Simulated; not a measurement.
# U2, PBE: a self-consistent calculation at fixed positions

Program: an electronic-structure code (development build), plane waves with its own PAW datasets. The cell matches entry 1539778 of the Crystallography Open Database, at 1.032 times its volume per atom.

## Input

Lengths are in Å, energies in eV and positions fractional. Keys for the starting density, mixing and convergence are left out.

```yaml
crystal:
  lattice:
    - [0.0, 0.0, 3.57924179]
    - [3.57924179, 0.0, 0.0]
    - [0.0, 3.57924179, 0.0]
  atoms:
    - { symbol: U, position: [0.0, 0.0, 0.0], spin: 2.0 }
    - { symbol: U, position: [0.5, 0.5, 0.5], spin: 2.0 }
kpoints:
  mp_grid: { grid: [5, 5, 5], shift: [0.5, 0.5, 0.5] }
magnetization:
  spin_polarized: true
scf:
  occupations: { method: fermi_dirac }
hamiltonian:
  pseudopotentials: { kind: paw }
  xc: pbe
basis:
  ecutwfc: 420
```

## Result

- Free energy: -28180.4208 eV per cell, -14090.2104 eV per atom (its zero depends on the PAW datasets)
- Energy extrapolated to zero smearing: -28180.2792 eV per cell
- Valence electrons: 28
- k-points at the start of the run: 10
- Spin: collinear
- Total spin moment of the cell: about 0.7 μB

Electrons near each atom are the smooth valence density's integral over a sphere (radii in Å: U 1.40). The spheres may overlap, only waves up to 11 Å⁻¹ are summed, and the values aren't ionic charges. The spin moments are the program's own, from other spheres that don't overlap.

| Atom | Electrons | Spin moment, μB |
|---|---|---|
| U 1 | 11.26 | 0.29 |
| U 2 | 11.26 | 0.29 |

Long-wave Fourier components of the smooth valence density, as the integral over the cell of the density times exp(-iG·r), in electrons:

| h k l | d, Å | Re | Im |
|---|---|---|---|
| 0 1 1 | 2.531 | 7.66 | 0.00 |
| 0 1 -1 | 2.531 | 7.66 | 0.00 |
| 1 0 1 | 2.531 | 7.66 | 0.00 |
| 1 0 -1 | 2.531 | 7.66 | 0.00 |
| 1 1 0 | 2.531 | 7.66 | 0.00 |
| 1 -1 0 | 2.531 | 7.66 | 0.00 |
| 0 0 2 | 1.790 | 2.33 | 0.00 |
| 0 2 0 | 1.790 | 2.33 | 0.00 |
| 2 0 0 | 1.790 | 2.33 | 0.00 |
| 1 1 2 | 1.461 | 0.34 | 0.00 |
| 1 1 -2 | 1.461 | 0.34 | 0.00 |
| 1 2 1 | 1.461 | 0.34 | 0.00 |
| 1 2 -1 | 1.461 | 0.34 | 0.00 |
| 1 -2 1 | 1.461 | 0.34 | 0.00 |

This state isn't known to be the ground state. An open f shell has many self-consistent states, and a run often ends in a higher one.
